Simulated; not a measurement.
# Cd2NaKGe2, PBE: a self-consistent calculation at fixed positions

Program: an electronic-structure code (development build), plane waves with its own PAW datasets. The cell is a crystal's, with a point defect. It was generated, and needn't be a real material.

## Input

Lengths are in Å, energies in eV and positions fractional. Keys for the starting density, mixing and convergence are left out.

```yaml
crystal:
  lattice:
    - [4.895785, 0.05123, 0.112999]
    - [0.05123, 4.577524, 0.015371]
    - [0.185538, 0.025239, 7.705739]
  atoms:
    - { symbol: Cd, position: [0.02421, 0.981785, 0.989016] }
    - { symbol: Cd, position: [0.507075, 0.517212, 0.999701] }
    - { symbol: Na, position: [0.503516, 0.994971, 0.638748] }
    - { symbol: K, position: [0.014532, 0.521451, 0.369809] }
    - { symbol: Ge, position: [0.49763, 0.997195, 0.238074] }
    - { symbol: Ge, position: [0.998922, 0.508129, 0.773017] }
kpoints:
  mp_grid: { grid: [4, 4, 3], shift: [0.5, 0.0, 0.5] }
magnetization:
  spin_polarized: false
scf:
  occupations: { method: fermi_dirac }
  lower_state_search: "off"
hamiltonian:
  pseudopotentials: { kind: paw }
  xc: pbe
basis:
  ecutwfc: 420
```

## Result

- Free energy: -28123.0524 eV per cell, -4687.1754 eV per atom (its zero depends on the PAW datasets)
- Energy extrapolated to zero smearing: -28122.9962 eV per cell
- Valence electrons: 86
- k-points at the start of the run: 24
- Spin: not polarised

Electrons near each atom are the smooth valence density's integral over a sphere (radii in Å: Cd 1.40, Na 1.40, K 1.40, Ge 1.40). The spheres may overlap, only waves up to 11 Å⁻¹ are summed, and the values aren't ionic charges.

| Atom | Electrons |
|---|---|
| Cd 1 | 18.67 |
| Cd 2 | 18.64 |
| Na 3 | 8.19 |
| K 4 | 7.86 |
| Ge 5 | 12.65 |
| Ge 6 | 12.70 |

Long-wave Fourier components of the smooth valence density, as its integral over the cell times exp(-iG·r), in electrons:

| h k l | d, Å | Re | Im |
|---|---|---|---|
| 0 0 1 | 7.699 | 29.3 | 1.80 |
| 1 0 0 | 4.891 | -1.04 | -2.39 |
| 0 1 0 | 4.577 | 0.95 | 5.63 |
| 1 0 1 | 4.219 | 0.38 | 11.9 |
| 1 0 -1 | 4.043 | 1.65 | -14.5 |
| 0 1 1 | 3.944 | -1.39 | -8.04 |
| 0 1 -1 | 3.924 | -1.26 | 13.7 |
| 0 0 2 | 3.850 | 7.76 | 2.59 |
| 1 1 0 | 3.378 | -4.17 | -1.46 |
| 1 -1 0 | 3.307 | -4.62 | -3.29 |
| 1 1 1 | 3.136 | 33.4 | -3.72 |
| 1 0 2 | 3.097 | 1.65 | 16.4 |
| 1 -1 1 | 3.069 | 32.8 | -3.22 |
| 1 1 -1 | 3.052 | 32.4 | -2.85 |

This state isn't known to be the ground state.
